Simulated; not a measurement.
# YbSe, LC-ωPBE: a self-consistent calculation at fixed positions

Program: an electronic-structure code (development build), plane waves with its own PAW datasets. The cell is strained, with displaced atoms. It was generated, and needn't be a real material.

## Input

Lengths are in Å, energies in eV and positions fractional. Keys for the starting density, mixing and convergence are left out.

```yaml
crystal:
  lattice:
    - [-0.004008, 3.012467, 2.93563]
    - [2.927018, 0.013603, 2.918018]
    - [2.934055, 3.001892, 0.006567]
  atoms:
    - { symbol: Yb, position: [0.002754, 0.98661, 0.992107], spin: 1.0 }
    - { symbol: Se, position: [0.514099, 0.470379, 0.497943] }
kpoints:
  mp_grid: { grid: [3, 3, 3], shift: [0, 0, 0] }
magnetization:
  spin_polarized: true
scf:
  occupations: { method: fermi_dirac }
hamiltonian:
  pseudopotentials: { kind: paw }
  xc: lc_wpbe
basis:
  ecutwfc: 420
```

## Result

The hybrid ran on the mesh above. Its free energy and density were then corrected to a 5×5×5 mesh, by adding the change that a PBE run showed between the two meshes.

- Free energy: -19260.8464 eV per cell, -9630.4232 eV per atom (its zero depends on the PAW datasets)
- Valence electrons: 40
- k-points at the start of the run: 14
- Spin: collinear, with every site's spin moment under 0.01 μB

Electrons near each atom are the smooth valence density's integral over a sphere (radii in Å: Yb 1.40, Se 1.40). The spheres may overlap, only waves up to 11 Å⁻¹ are summed, and the values aren't ionic charges.

| Atom | Electrons |
|---|---|
| Yb 1 | 22.10 |
| Se 2 | 15.24 |

Long-wave Fourier components of the smooth valence density, as its integral over the cell times exp(-iG·r), in electrons:

| h k l | d, Å | Re | Im |
|---|---|---|---|
| 1 0 0 | 3.421 | 5.90 | 0.75 |
| 1 1 1 | 3.414 | 5.80 | 0.75 |
| 0 0 1 | 3.404 | 5.82 | 0.73 |
| 0 1 0 | 3.393 | 5.98 | -0.71 |
| 1 0 1 | 3.000 | 27.5 | -0.30 |
| 0 1 1 | 2.933 | 26.8 | 4.32 |
| 1 1 0 | 2.924 | 27.0 | 2.14 |
| 2 1 1 | 2.102 | 20.7 | 1.43 |
| 1 1 2 | 2.098 | 20.5 | 3.09 |
| 1 -1 0 | 2.096 | 20.4 | -3.48 |
| 0 1 -1 | 2.085 | 20.5 | 1.82 |
| 1 0 -1 | 2.074 | 20.4 | -1.65 |
| 1 2 1 | 2.067 | 19.8 | 4.81 |
| 2 0 1 | 1.805 | 3.88 | 1.29 |

This state isn't known to be the ground state.
